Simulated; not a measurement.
# Sc2Br6, r2SCAN: a self-consistent calculation at fixed positions

Program: an electronic-structure code (development build), plane waves with its own PAW datasets. The cell is a known structure type with other elements put in, then strained and with its atoms displaced. It was generated, and needn't be a real material.

## Input

Lengths are in Å, energies in eV and positions fractional. Keys for the starting density, mixing and convergence are left out.

```yaml
crystal:
  lattice:
    - [6.753689, 0.005982, -0.014096]
    - [-3.371664, 5.907773, -0.008696]
    - [-0.016561, -3.95741, 6.293621]
  atoms:
    - { symbol: Sc, position: [0.341295, 0.662971, 0.988564] }
    - { symbol: Sc, position: [0.674679, 0.339341, 0.004418] }
    - { symbol: Br, position: [0.739603, 0.166829, 0.237863] }
    - { symbol: Br, position: [0.079516, 0.810173, 0.241006] }
    - { symbol: Br, position: [0.421522, 0.489842, 0.222746] }
    - { symbol: Br, position: [0.283571, 0.847701, 0.769583] }
    - { symbol: Br, position: [0.909661, 0.176351, 0.756866] }
    - { symbol: Br, position: [0.573639, 0.486651, 0.757239] }
kpoints:
  mp_grid: { grid: [3, 4, 3], shift: [0.0, 0.0, 0.0] }
magnetization:
  spin_polarized: false
scf:
  occupations: { method: gaussian, width: 0.2946 }
  lower_state_search: "off"
hamiltonian:
  pseudopotentials: { kind: paw }
  xc: r2scan
basis:
  ecutwfc: 500
```

## Result

- Free energy: -21053.9924 eV per cell, -2631.7491 eV per atom (its zero depends on the PAW datasets)
- Energy extrapolated to zero smearing: -21053.9924 eV per cell
- Valence electrons: 64
- k-points at the start of the run: 19
- Spin: not polarised

Electrons near each atom are the smooth valence density's integral over a sphere (radii in Å: Sc 1.40, Br 1.40). The spheres may overlap, only waves up to 11 Å⁻¹ are summed, and the values aren't ionic charges.

| Atom | Electrons |
|---|---|
| Sc 1 | 9.37 |
| Sc 2 | 9.46 |
| Br 3 | 6.12 |
| Br 4 | 6.12 |
| Br 5 | 6.14 |
| Br 6 | 6.15 |
| Br 7 | 6.12 |
| Br 8 | 6.13 |

Long-wave Fourier components of the smooth valence density, as its integral over the cell times exp(-iG·r), in electrons:

| h k l | d, Å | Re | Im |
|---|---|---|---|
| 0 0 1 | 6.283 | 21.3 | 0.45 |
| 0 1 -1 | 5.649 | -9.81 | -0.35 |
| 1 -1 0 | 5.597 | -9.85 | 0.07 |
| 1 0 0 | 5.593 | -10.6 | 0.76 |
| 1 0 -1 | 4.996 | -9.98 | 1.16 |
| 0 1 0 | 4.995 | -9.36 | -0.79 |
| 1 -1 1 | 4.974 | -9.83 | 0.04 |
| 0 1 -2 | 3.694 | -5.34 | -0.21 |
| 1 -1 -1 | 3.674 | -5.17 | 0.63 |
| 1 0 1 | 3.663 | -6.87 | -1.01 |
| 1 1 -1 | 3.406 | 3.32 | -1.03 |
| 1 -2 1 | 3.401 | 2.76 | 0.22 |
| 2 -1 0 | 3.377 | 3.32 | -1.02 |
| 1 0 -2 | 3.181 | -6.94 | -0.04 |

This state isn't known to be the ground state.
